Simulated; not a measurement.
# S2PdRb2, r2SCAN: a self-consistent calculation at fixed positions

Program: an electronic-structure code (development build), plane waves with its own PAW datasets. The cell is a known structure type with other elements put in, at an estimated volume. It was generated, and needn't be a real material.

## Input

Lengths are in Å, energies in eV and positions fractional. Keys for the starting density, mixing and convergence are left out.

```yaml
crystal:
  lattice:
    - [0.0, 0.0, 3.593221]
    - [4.871578, -3.6179, 1.79661]
    - [4.871578, 3.6179, -1.79661]
  atoms:
    - { symbol: S, position: [0.705, 0.795, 0.205] }
    - { symbol: S, position: [0.295, 0.205, 0.795] }
    - { symbol: Pd, position: [0.0, 0.0, 0.0] }
    - { symbol: Rb, position: [0.5, 0.685, 0.685] }
    - { symbol: Rb, position: [0.5, 0.315, 0.315] }
kpoints:
  mp_grid: { grid: [6, 3, 3], shift: [0.5, 0.0, 0.0] }
magnetization:
  spin_polarized: false
scf:
  occupations: { method: fermi_dirac }
  lower_state_search: "off"
hamiltonian:
  pseudopotentials: { kind: paw }
  xc: r2scan
basis:
  ecutwfc: 500
```

## Result

- Free energy: -15358.5762 eV per cell, -3071.7152 eV per atom (its zero depends on the PAW datasets)
- Energy extrapolated to zero smearing: -15358.5761 eV per cell
- Valence electrons: 48
- k-points at the start of the run: 18
- Spin: not polarised

Electrons near each atom are the smooth valence density's integral over a sphere (radii in Å: S 1.32, Pd 1.40, Rb 1.40). The spheres may overlap, only waves up to 11 Å⁻¹ are summed, and the values aren't ionic charges.

| Atom | Electrons |
|---|---|
| S 1 | 5.47 |
| S 2 | 5.47 |
| Pd 3 | 17.59 |
| Rb 4 | 7.49 |
| Rb 5 | 7.49 |

Long-wave Fourier components of the smooth valence density, as the integral over the cell of the density times exp(-iG·r), in electrons:

| h k l | d, Å | Re | Im |
|---|---|---|---|
| 0 1 0 | 5.809 | 13.0 | 0.00 |
| 0 0 1 | 5.809 | 13.0 | 0.00 |
| 0 1 1 | 4.872 | 15.4 | 0.00 |
| 0 1 -1 | 3.618 | 17.4 | 0.00 |
| 1 0 -1 | 3.371 | 9.98 | 0.00 |
| 1 1 0 | 3.371 | 9.98 | 0.00 |
| 1 1 -1 | 3.218 | 1.62 | 0.00 |
| 1 0 0 | 3.218 | 1.62 | 0.00 |
| 0 1 2 | 2.963 | 20.5 | 0.00 |
| 0 2 1 | 2.963 | 20.5 | 0.00 |
| 0 2 0 | 2.905 | 1.62 | 0.00 |
| 0 0 2 | 2.905 | 1.62 | 0.00 |
| 1 1 1 | 2.685 | 14.4 | 0.00 |
| 1 2 0 | 2.685 | 14.4 | 0.00 |

This state isn't known to be the ground state.
